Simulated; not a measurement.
# ErZn5, PBE: a self-consistent calculation at fixed positions

Program: an electronic-structure code (development build), plane waves with its own PAW datasets. The cell is strained, with displaced atoms. It was generated, and needn't be a real material.

## Input

Lengths are in Å, energies in eV and positions fractional. Keys for the starting density, mixing and convergence are left out.

```yaml
crystal:
  lattice:
    - [2.718119, 4.680488, 0.004995]
    - [-2.713075, 4.677576, 0.009099]
    - [-0.003188, 0.00632, 4.213869]
  atoms:
    - { symbol: Er, position: [0.982984, 0.007596, 0.032062] }
    - { symbol: Zn, position: [0.334471, 0.314087, 0.000272] }
    - { symbol: Zn, position: [0.666405, 0.665679, 0.972101] }
    - { symbol: Zn, position: [0.520469, 0.476197, 0.542549] }
    - { symbol: Zn, position: [0.50493, 0.032338, 0.481739] }
    - { symbol: Zn, position: [0.01893, 0.501892, 0.477725] }
kpoints:
  mp_grid: { grid: [4, 4, 4], shift: [0.5, 0.0, 0.5] }
magnetization:
  spin_polarized: false
scf:
  occupations: { method: fermi_dirac }
  lower_state_search: "off"
hamiltonian:
  pseudopotentials: { kind: paw }
  xc: pbe
basis:
  ecutwfc: 420
```

## Result

- Free energy: -28682.5496 eV per cell, -4780.4249 eV per atom (its zero depends on the PAW datasets)
- Energy extrapolated to zero smearing: -28682.2449 eV per cell
- Valence electrons: 82
- k-points at the start of the run: 32
- Spin: not polarised

Electrons near each atom are the smooth valence density's integral over a sphere (radii in Å: Er 1.40, Zn 1.40). The spheres may overlap, only waves up to 11 Å⁻¹ are summed, and the values aren't ionic charges.

| Atom | Electrons |
|---|---|
| Er 1 | 19.93 |
| Zn 2 | 11.43 |
| Zn 3 | 11.31 |
| Zn 4 | 11.36 |
| Zn 5 | 11.41 |
| Zn 6 | 11.35 |

Long-wave Fourier components of the smooth valence density, as its integral over the cell times exp(-iG·r), in electrons:

| h k l | d, Å | Re | Im |
|---|---|---|---|
| 1 0 0 | 4.700 | -2.46 | 2.39 |
| 0 1 0 | 4.695 | -1.39 | -4.92 |
| 1 1 0 | 4.679 | -2.89 | 4.32 |
| 0 0 1 | 4.214 | 7.47 | -1.67 |
| 0 1 1 | 3.140 | 14.0 | -4.22 |
| 1 0 1 | 3.138 | 12.8 | -5.04 |
| 1 0 -1 | 3.137 | 15.6 | 7.37 |
| 1 1 1 | 3.136 | 15.6 | -2.14 |
| 0 1 -1 | 3.132 | 16.6 | 7.34 |
| 1 1 -1 | 3.127 | 11.9 | -3.62 |
| 1 -1 0 | 2.716 | 21.1 | -1.66 |
| 2 1 0 | 2.706 | 21.2 | 3.91 |
| 1 2 0 | 2.704 | 22.0 | 3.02 |
| 2 0 0 | 2.350 | 25.9 | -1.38 |

This state isn't known to be the ground state.
